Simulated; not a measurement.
# N8H16Mn2Cl4, r2SCAN: a self-consistent calculation at fixed positions

Program: an electronic-structure code (development build), plane waves with its own PAW datasets. The cell is a slab in vacuum. It was generated, and needn't be a real material.

## Input

Lengths are in Å, energies in eV and positions fractional. Keys for the starting density, mixing and convergence are left out.

```yaml
crystal:
  lattice:
    - [6.234211, 0.0, 0.0]
    - [0.875482, 4.344793, 0.0]
    - [0.0, 0.0, 27.53687395]
  atoms:
    - { symbol: "N", position: [0.911228, 0.805718, 0.43927219] }
    - { symbol: "N", position: [0.014455, 0.068556, 0.65973571] }
    - { symbol: "N", position: [0.820359, 0.544103, 0.42034641] }
    - { symbol: "N", position: [0.904955, 0.821818, 0.63845245] }
    - { symbol: "N", position: [0.177897, 0.449127, 0.33293666] }
    - { symbol: "N", position: [0.290953, 0.695975, 0.55199515] }
    - { symbol: "N", position: [0.285661, 0.713533, 0.35156481] }
    - { symbol: "N", position: [0.367952, 0.959478, 0.57061433] }
    - { symbol: H, position: [0.053722, 0.713089, 0.46219776] }
    - { symbol: H, position: [0.162105, 0.945871, 0.68334136] }
    - { symbol: H, position: [0.723888, 0.63529, 0.38785153] }
    - { symbol: H, position: [0.817419, 0.915741, 0.61138276] }
    - { symbol: H, position: [0.034525, 0.568948, 0.31246233] }
    - { symbol: H, position: [0.11891, 0.82501, 0.53751438] }
    - { symbol: H, position: [0.38011, 0.595172, 0.38629483] }
    - { symbol: H, position: [0.463129, 0.889634, 0.60768062] }
    - { symbol: Mn, position: [0.065302, 0.155909, 0.38893689], spin: 4.5 }
    - { symbol: Mn, position: [0.145337, 0.379409, 0.61116341], spin: -4.5 }
    - { symbol: Cl, position: [0.368213, 0.176059, 0.44738429] }
    - { symbol: Cl, position: [0.455335, 0.443166, 0.66995574] }
    - { symbol: Cl, position: [0.739934, 0.054421, 0.32362259] }
    - { symbol: Cl, position: [0.840444, 0.284074, 0.54853519] }
    - { symbol: H, position: [0.80823, 0.911994, 0.46973497] }
    - { symbol: H, position: [0.907482, 0.174643, 0.69132299] }
    - { symbol: H, position: [0.704154, 0.508121, 0.44524944] }
    - { symbol: H, position: [0.800456, 0.731715, 0.66803617] }
    - { symbol: H, position: [0.286075, 0.33842, 0.30867701] }
    - { symbol: H, position: [0.37619, 0.591425, 0.52528752] }
    - { symbol: H, position: [0.388739, 0.759712, 0.32401482] }
    - { symbol: H, position: [0.477536, 0.997081, 0.54466507] }
kpoints:
  mp_grid: { grid: [3, 4, 1], shift: [0.5, 0.0, 0.0] }
magnetization:
  spin_polarized: true
scf:
  occupations: { method: fermi_dirac }
hamiltonian:
  pseudopotentials: { kind: paw }
  xc: r2scan
efield:
  axis: 3
  dipole_correction: true
basis:
  ecutwfc: 500
```

## Result

- Free energy: -15485.5806 eV per cell, -516.1860 eV per atom (its zero depends on the PAW datasets)
- Energy extrapolated to zero smearing: -15485.5806 eV per cell
- Valence electrons: 114
- k-points at the start of the run: 7
- Spin: collinear
- Total spin moment of the cell: about 0.0 μB

Electrons near each atom are the smooth valence density's integral over a sphere (radii in Å: N 1.02, H 0.66, Mn 1.40, Cl 1.28). The spheres may overlap, only waves up to 11 Å⁻¹ are summed, and the values aren't ionic charges. The spin moments are the program's own, from other spheres that don't overlap.

| Atom | Electrons | Spin moment, μB |
|---|---|---|
| N 1 | 5.28 | 0.01 |
| N 2 | 5.16 | -0.01 |
| N 3 | 5.36 | 0.01 |
| N 4 | 5.31 | -0.01 |
| N 5 | 5.31 | 0.01 |
| N 6 | 5.41 | -0.01 |
| N 7 | 5.18 | 0.01 |
| N 8 | 5.35 | -0.01 |
| H 9 | 0.83 | 0.00 |
| H 10 | 0.73 | 0.00 |
| H 11 | 0.80 | 0.00 |
| H 12 | 1.05 | 0.00 |
| H 13 | 0.81 | 0.00 |
| H 14 | 0.72 | 0.00 |
| H 15 | 0.70 | 0.00 |
| H 16 | 0.71 | 0.00 |
| Mn 17 | 13.87 | 4.25 |
| Mn 18 | 13.84 | -4.23 |
| Cl 19 | 6.22 | 0.04 |
| Cl 20 | 6.20 | -0.03 |
| Cl 21 | 6.19 | 0.03 |
| Cl 22 | 6.21 | -0.03 |
| H 23 | 0.82 | 0.00 |
| H 24 | 0.77 | 0.00 |
| H 25 | 0.93 | 0.00 |
| H 26 | 0.73 | 0.00 |
| H 27 | 0.99 | 0.00 |
| H 28 | 1.05 | 0.00 |
| H 29 | 0.91 | 0.00 |
| H 30 | 0.95 | 0.00 |

Long-wave Fourier components of the smooth valence density, as its integral over the cell times exp(-iG·r), in electrons:

| h k l | d, Å | Re | Im |
|---|---|---|---|
| 0 0 1 | 27.537 | -83.2 | -1.30 |
| 0 0 2 | 13.768 | 16.6 | 0.44 |
| 0 0 3 | 9.179 | 34.7 | 1.59 |
| 0 0 4 | 6.884 | -42.4 | -1.98 |
| 1 0 0 | 6.111 | 24.4 | -18.6 |
| 1 0 1 | 5.966 | -15.1 | 11.5 |
| 1 0 -1 | 5.966 | -21.2 | 16.3 |
| 1 0 2 | 5.586 | -2.52 | 1.29 |
| 1 0 -2 | 5.586 | 8.54 | -6.52 |
| 0 0 5 | 5.507 | 20.7 | 0.15 |
| 1 0 3 | 5.087 | 20.4 | -13.5 |
| 1 0 -3 | 5.087 | 5.05 | -4.05 |
| 0 0 6 | 4.590 | -1.90 | 1.22 |
| 1 0 4 | 4.570 | -29.9 | 19.2 |

This state isn't known to be the ground state.
